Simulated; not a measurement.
# IrTm, a composed functional: a self-consistent calculation at fixed positions

Program: an electronic-structure code (development build), plane waves with its own PAW datasets. The cell is a known structure type with other elements put in, at an estimated volume. It was generated, and needn't be a real material.

## Input

Lengths are in Å, energies in eV and positions fractional. Keys for the starting density, mixing and convergence are left out.

```yaml
crystal:
  lattice:
    - [3.38911676, 0.0, 0.0]
    - [0.0, 3.38911676, 0.0]
    - [0.0, 0.0, 3.38911676]
  atoms:
    - { symbol: Ir, position: [0.5, 0.5, 0.5] }
    - { symbol: Tm, position: [0.0, 0.0, 0.0] }
kpoints:
  mp_grid: { grid: [5, 5, 5], shift: [0.5, 0.5, 0.5] }
magnetization:
  spin_polarized: false
scf:
  occupations: { method: fermi_dirac }
  lower_state_search: "off"
hamiltonian:
  pseudopotentials: { kind: paw }
  xc:
    exchange: { pbe: { weight: 1.0, kappa: 0.678, mu: 0.255 } }
    correlation: { pbe: { weight: 1.0, beta: 0.0427 } }
basis:
  ecutwfc: 420
```

## Result

- Free energy: -24969.6763 eV per cell, -12484.8381 eV per atom (its zero depends on the PAW datasets)
- Energy extrapolated to zero smearing: -24969.4881 eV per cell
- Valence electrons: 40
- k-points at the start of the run: 10
- Spin: not polarised

Electrons near each atom are the smooth valence density's integral over a sphere (radii in Å: Ir 1.40, Tm 1.40). The spheres may overlap, only waves up to 11 Å⁻¹ are summed, and the values aren't ionic charges.

| Atom | Electrons |
|---|---|
| Ir 1 | 15.85 |
| Tm 2 | 21.13 |

Long-wave Fourier components of the smooth valence density, as its integral over the cell times exp(-iG·r), in electrons:

| h k l | d, Å | Re | Im |
|---|---|---|---|
| 0 0 1 | 3.389 | 5.70 | 0.00 |
| 0 1 0 | 3.389 | 5.70 | 0.00 |
| 1 0 0 | 3.389 | 5.70 | 0.00 |
| 0 1 1 | 2.397 | 21.2 | 0.00 |
| 0 1 -1 | 2.397 | 21.2 | 0.00 |
| 1 0 1 | 2.397 | 21.2 | 0.00 |
| 1 0 -1 | 2.397 | 21.2 | 0.00 |
| 1 1 0 | 2.397 | 21.2 | 0.00 |
| 1 -1 0 | 2.397 | 21.2 | 0.00 |
| 1 1 1 | 1.957 | 5.93 | 0.00 |
| 1 1 -1 | 1.957 | 5.93 | 0.00 |
| 1 -1 1 | 1.957 | 5.93 | 0.00 |
| 1 -1 -1 | 1.957 | 5.93 | 0.00 |
| 0 0 2 | 1.695 | 13.6 | 0.00 |

This state isn't known to be the ground state.
